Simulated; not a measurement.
# InAu4Ti2, a composed functional: a self-consistent calculation at fixed positions

Program: an electronic-structure code (development build), plane waves with its own PAW datasets. The system is an isolated atom, molecule or cluster in a periodic box.

## Input

Lengths are in Å, energies in eV and positions fractional. Keys for the starting density, mixing and convergence are left out.

```yaml
crystal:
  lattice:
    - [14.835192, 0.0, 0.0]
    - [0.0, 12.437882, 0.0]
    - [0.0, 0.0, 13.191606]
  atoms:
    - { symbol: In, position: [0.464752884, 0.385492809, 0.465133287] }
    - { symbol: Au, position: [0.538230887, 0.576763995, 0.400508451] }
    - { symbol: Ti, position: [0.393979374, 0.614507191, 0.53508628] }
    - { symbol: Au, position: [0.323198669, 0.423874333, 0.603291477] }
    - { symbol: Ti, position: [0.676801331, 0.458764791, 0.502344731] }
    - { symbol: Au, position: [0.332641398, 0.498686605, 0.36346705] }
    - { symbol: Au, position: [0.528143172, 0.503983791, 0.63653295] }
kpoints:
  mp_grid: { grid: [1, 1, 1], shift: [0.0, 0.0, 0.0] }
magnetization:
  spin_polarized: false
scf:
  occupations: { method: fermi_dirac }
  lower_state_search: "off"
hamiltonian:
  pseudopotentials: { kind: paw }
  xc: { exchange: r2scan, correlation: pbe }
total_charge: -1
basis:
  ecutwfc: 500
```

## Result

- Free energy: -63255.2956 eV per cell, -9036.4708 eV per atom (its zero depends on the PAW datasets)
- Energy extrapolated to zero smearing: -63255.0741 eV per cell
- Valence electrons: 114
- k-points at the start of the run: 1
- Spin: not polarised

Electrons near each atom are the smooth valence density's integral over a sphere (radii in Å: In 1.40, Au 1.40, Ti 1.40). The spheres may overlap, only waves up to 11 Å⁻¹ are summed, and the values aren't ionic charges.

| Atom | Electrons |
|---|---|
| In 1 | 11.40 |
| Au 2 | 17.81 |
| Ti 3 | 10.52 |
| Au 4 | 17.78 |
| Ti 5 | 10.38 |
| Au 6 | 17.78 |
| Au 7 | 17.79 |

Long-wave Fourier components of the smooth valence density, as its integral over the cell times exp(-iG·r), in electrons:

| h k l | d, Å | Re | Im |
|---|---|---|---|
| 1 0 0 | 14.835 | -80.9 | -24.7 |
| 0 0 1 | 13.192 | -89.5 | 0.31 |
| 0 1 0 | 12.438 | -99.5 | -3.29 |
| 1 0 1 | 9.858 | 62.4 | 16.3 |
| 1 0 -1 | 9.858 | 64.8 | 17.6 |
| 1 1 0 | 9.531 | 65.6 | 19.2 |
| 1 -1 0 | 9.531 | 74.4 | 22.2 |
| 0 1 1 | 9.050 | 83.4 | 2.82 |
| 0 1 -1 | 9.050 | 71.0 | 3.52 |
| 1 1 1 | 7.726 | -52.7 | -13.4 |
| 1 1 -1 | 7.726 | -50.9 | -12.5 |
| 1 -1 1 | 7.726 | -50.3 | -10.9 |
| 1 -1 -1 | 7.726 | -63.1 | -17.5 |
| 2 0 0 | 7.418 | 18.9 | 21.6 |

This state isn't known to be the ground state.
